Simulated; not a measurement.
# Si2Os2La, PBE: a self-consistent calculation at fixed positions

Program: an electronic-structure code (development build), plane waves with its own PAW datasets. The cell is a crystal's, with a point defect. It was generated, and needn't be a real material.

## Input

Lengths are in Å, energies in eV and positions fractional. Keys for the starting density, mixing and convergence are left out.

```yaml
crystal:
  lattice:
    - [-0.057552, 4.068513, 0.06269]
    - [4.138421, -0.057552, -0.014989]
    - [2.058389, 1.930385, -5.07026]
  atoms:
    - { symbol: Si, position: [0.761585, 0.227959, 0.497831] }
    - { symbol: Os, position: [0.252626, 0.756459, 0.503806] }
    - { symbol: Os, position: [0.372234, 0.381089, 0.240494] }
    - { symbol: Si, position: [0.636984, 0.633787, 0.737433] }
    - { symbol: La, position: [0.013724, 0.986413, 0.007024] }
kpoints:
  mp_grid: { grid: [5, 5, 4], shift: [0.5, 0.0, 0.0] }
magnetization:
  spin_polarized: false
scf:
  occupations: { method: fermi_dirac }
  lower_state_search: "off"
hamiltonian:
  pseudopotentials: { kind: paw }
  xc: pbe
basis:
  ecutwfc: 420
```

## Result

- Free energy: -30291.6168 eV per cell, -6058.3234 eV per atom (its zero depends on the PAW datasets)
- Energy extrapolated to zero smearing: -30291.5467 eV per cell
- Valence electrons: 51
- k-points at the start of the run: 51
- Spin: not polarised

Electrons near each atom are the smooth valence density's integral over a sphere (radii in Å: Si 1.40, Os 1.40, La 1.40). The spheres may overlap, only waves up to 11 Å⁻¹ are summed, and the values aren't ionic charges.

| Atom | Electrons |
|---|---|
| Si 1 | 3.83 |
| Os 2 | 15.25 |
| Os 3 | 15.27 |
| Si 4 | 4.05 |
| La 5 | 8.36 |

Long-wave Fourier components of the smooth valence density, as its integral over the cell times exp(-iG·r), in electrons:

| h k l | d, Å | Re | Im |
|---|---|---|---|
| 0 0 1 | 5.092 | -7.47 | -10.4 |
| 0 1 1 | 3.842 | -4.70 | -2.73 |
| 0 1 0 | 3.824 | -3.06 | 3.65 |
| 1 0 0 | 3.816 | -3.32 | -16.5 |
| 1 0 1 | 3.738 | -3.76 | 14.4 |
| 1 -1 0 | 2.941 | 3.81 | -0.16 |
| 1 1 1 | 2.860 | 3.65 | 0.76 |
| 1 0 -1 | 2.645 | 8.97 | 1.66 |
| 0 1 2 | 2.633 | 9.59 | 12.6 |
| 0 1 -1 | 2.616 | 8.36 | -12.3 |
| 1 -1 -1 | 2.576 | 11.1 | 6.84 |
| 1 0 2 | 2.568 | 7.50 | -1.80 |
| 0 0 2 | 2.546 | 2.82 | -1.59 |
| 1 -1 1 | 2.518 | 11.4 | -7.49 |

This state isn't known to be the ground state.
